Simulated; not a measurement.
# Ge6Lu6Ir4, PBE: a self-consistent calculation at fixed positions

Program: an electronic-structure code (development build), plane waves with its own PAW datasets. The cell is strained, with displaced atoms. It was generated, and needn't be a real material.

## Input

Lengths are in Å, energies in eV and positions fractional. Keys for the starting density, mixing and convergence are left out.

```yaml
crystal:
  lattice:
    - [4.201255, 0.177518, 0.05633]
    - [1.888543, -5.056611, 0.131398]
    - [-0.184761, 0.283412, -13.985903]
  atoms:
    - { symbol: Ge, position: [0.799228, 0.327722, 0.756377] }
    - { symbol: Ge, position: [0.218383, 0.69447, 0.264885] }
    - { symbol: Lu, position: [0.4126, 0.163664, 0.886329] }
    - { symbol: Lu, position: [0.586676, 0.830473, 0.388878] }
    - { symbol: Lu, position: [0.582286, 0.841538, 0.108398] }
    - { symbol: Lu, position: [0.443574, 0.171959, 0.601972] }
    - { symbol: Ir, position: [0.702351, 0.598984, 0.900489] }
    - { symbol: Ir, position: [0.295012, 0.399129, 0.393607] }
    - { symbol: Ir, position: [0.293392, 0.376951, 0.106581] }
    - { symbol: Ir, position: [0.634196, 0.635635, 0.614325] }
    - { symbol: Ge, position: [0.096421, 0.763791, 0.949486] }
    - { symbol: Ge, position: [0.88818, 0.212209, 0.46782] }
    - { symbol: Ge, position: [0.887255, 0.229068, 0.02712] }
    - { symbol: Ge, position: [0.090322, 0.777062, 0.540826] }
    - { symbol: Lu, position: [0.1161, 0.739901, 0.758311] }
    - { symbol: Lu, position: [0.848227, 0.266178, 0.248291] }
kpoints:
  mp_grid: { grid: [5, 4, 2], shift: [0.0, 0.5, 0.0] }
magnetization:
  spin_polarized: false
scf:
  occupations: { method: fermi_dirac }
  lower_state_search: "off"
hamiltonian:
  pseudopotentials: { kind: paw }
  xc: pbe
basis:
  ecutwfc: 420
```

## Result

- Free energy: -161916.9784 eV per cell, -10119.8112 eV per atom (its zero depends on the PAW datasets)
- Energy extrapolated to zero smearing: -161916.8538 eV per cell
- Valence electrons: 302
- k-points at the start of the run: 20
- Spin: not polarised

Electrons near each atom are the smooth valence density's integral over a sphere (radii in Å: Ge 1.40, Lu 1.40, Ir 1.40). The spheres may overlap, only waves up to 11 Å⁻¹ are summed, and the values aren't ionic charges.

| Atom | Electrons |
|---|---|
| Ge 1 | 13.31 |
| Ge 2 | 13.33 |
| Lu 3 | 22.98 |
| Lu 4 | 23.04 |
| Lu 5 | 22.92 |
| Lu 6 | 23.01 |
| Ir 7 | 16.41 |
| Ir 8 | 16.15 |
| Ir 9 | 16.10 |
| Ir 10 | 16.15 |
| Ge 11 | 13.62 |
| Ge 12 | 13.27 |
| Ge 13 | 13.36 |
| Ge 14 | 13.34 |
| Lu 15 | 23.02 |
| Lu 16 | 22.93 |

Long-wave Fourier components of the smooth valence density, as its integral over the cell times exp(-iG·r), in electrons:

| h k l | d, Å | Re | Im |
|---|---|---|---|
| 0 0 1 | 13.973 | 0.73 | 2.26 |
| 0 0 2 | 6.987 | 6.70 | 7.68 |
| 0 1 0 | 5.128 | -4.64 | 1.05 |
| 0 1 -1 | 4.881 | 5.94 | -1.60 |
| 0 1 1 | 4.750 | -9.85 | -3.46 |
| 0 0 3 | 4.658 | -2.88 | 5.34 |
| 0 1 -2 | 4.220 | 22.1 | 0.11 |
| 0 1 2 | 4.054 | 13.9 | -7.02 |
| 1 0 0 | 3.998 | -21.3 | 4.79 |
| 1 0 -1 | 3.855 | -3.97 | -1.92 |
| 1 0 1 | 3.832 | 14.9 | 3.56 |
| 1 1 0 | 3.769 | -6.31 | 4.82 |
| 1 1 -1 | 3.677 | 12.8 | -6.04 |
| 1 1 1 | 3.601 | -24.6 | -3.48 |

This state isn't known to be the ground state.
